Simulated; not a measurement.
# Na6S8P2, PBE: a self-consistent calculation at fixed positions

Program: an electronic-structure code (development build), plane waves with its own PAW datasets. The cell is a known structure type with other elements put in, at an estimated volume. It was generated, and needn't be a real material.

## Input

Lengths are in Å, energies in eV and positions fractional. Keys for the starting density, mixing and convergence are left out.

```yaml
crystal:
  lattice:
    - [6.923204, 0.0, 0.0]
    - [0.0, 6.923204, 0.0]
    - [0.0, 0.0, 7.043304]
  atoms:
    - { symbol: Na, position: [0.0, 0.5, 0.0601] }
    - { symbol: Na, position: [0.5, 0.0, 0.9399] }
    - { symbol: Na, position: [0.5, 0.0, 0.4399] }
    - { symbol: Na, position: [0.0, 0.5, 0.5601] }
    - { symbol: Na, position: [0.0, 0.0, 0.5] }
    - { symbol: Na, position: [0.5, 0.5, 0.0] }
    - { symbol: S, position: [0.2056, 0.1724, 0.1829] }
    - { symbol: S, position: [0.1724, 0.7944, 0.8171] }
    - { symbol: S, position: [0.7944, 0.8276, 0.1829] }
    - { symbol: S, position: [0.8276, 0.2056, 0.8171] }
    - { symbol: S, position: [0.7056, 0.3276, 0.3171] }
    - { symbol: S, position: [0.6724, 0.7056, 0.6829] }
    - { symbol: S, position: [0.2944, 0.6724, 0.3171] }
    - { symbol: S, position: [0.3276, 0.2944, 0.6829] }
    - { symbol: P, position: [0.0, 0.0, 0.0] }
    - { symbol: P, position: [0.5, 0.5, 0.5] }
kpoints:
  mp_grid: { grid: [3, 3, 3], shift: [0.5, 0.5, 0.0] }
magnetization:
  spin_polarized: false
scf:
  occupations: { method: fermi_dirac, width: 0.0536 }
  lower_state_search: "off"
hamiltonian:
  pseudopotentials: { kind: paw }
  xc: pbe
total_charge: -1
basis:
  ecutwfc: 420
```

## Result

- Free energy: -17653.1671 eV per cell, -1103.3229 eV per atom (its zero depends on the PAW datasets)
- Energy extrapolated to zero smearing: -17653.1441 eV per cell
- Valence electrons: 113
- k-points at the start of the run: 6
- Spin: not polarised

Electrons near each atom are the smooth valence density's integral over a sphere (radii in Å: Na 1.40, S 1.32, P 1.39). The spheres may overlap, only waves up to 11 Å⁻¹ are summed, and the values aren't ionic charges.

| Atom | Electrons |
|---|---|
| Na 1 | 8.30 |
| Na 2 | 8.30 |
| Na 3 | 8.30 |
| Na 4 | 8.30 |
| Na 5 | 8.25 |
| Na 6 | 8.25 |
| S 7 | 5.31 |
| S 8 | 5.31 |
| S 9 | 5.31 |
| S 10 | 5.31 |
| S 11 | 5.31 |
| S 12 | 5.31 |
| S 13 | 5.31 |
| S 14 | 5.31 |
| P 15 | 4.64 |
| P 16 | 4.64 |

Long-wave Fourier components of the smooth valence density, as its integral over the cell times exp(-iG·r), in electrons:

| h k l | d, Å | Re | Im |
|---|---|---|---|
| 0 1 1 | 4.937 | -3.54 | 0.00 |
| 0 1 -1 | 4.937 | -3.54 | 0.00 |
| 1 0 1 | 4.937 | -3.54 | 0.00 |
| 1 0 -1 | 4.937 | -3.54 | 0.00 |
| 1 1 0 | 4.895 | -4.48 | 0.00 |
| 1 -1 0 | 4.895 | -4.48 | 0.00 |
| 0 0 2 | 3.522 | 21.1 | 0.00 |
| 0 2 0 | 3.462 | 27.8 | 0.00 |
| 2 0 0 | 3.462 | 27.8 | 0.00 |
| 0 1 2 | 3.139 | 0.00 | 16.9 |
| 0 1 -2 | 3.139 | 0.00 | -16.9 |
| 1 0 2 | 3.139 | 0.00 | -16.9 |
| 1 0 -2 | 3.139 | 0.00 | 16.9 |
| 0 2 1 | 3.107 | 0.00 | -3.03 |

This state isn't known to be the ground state.
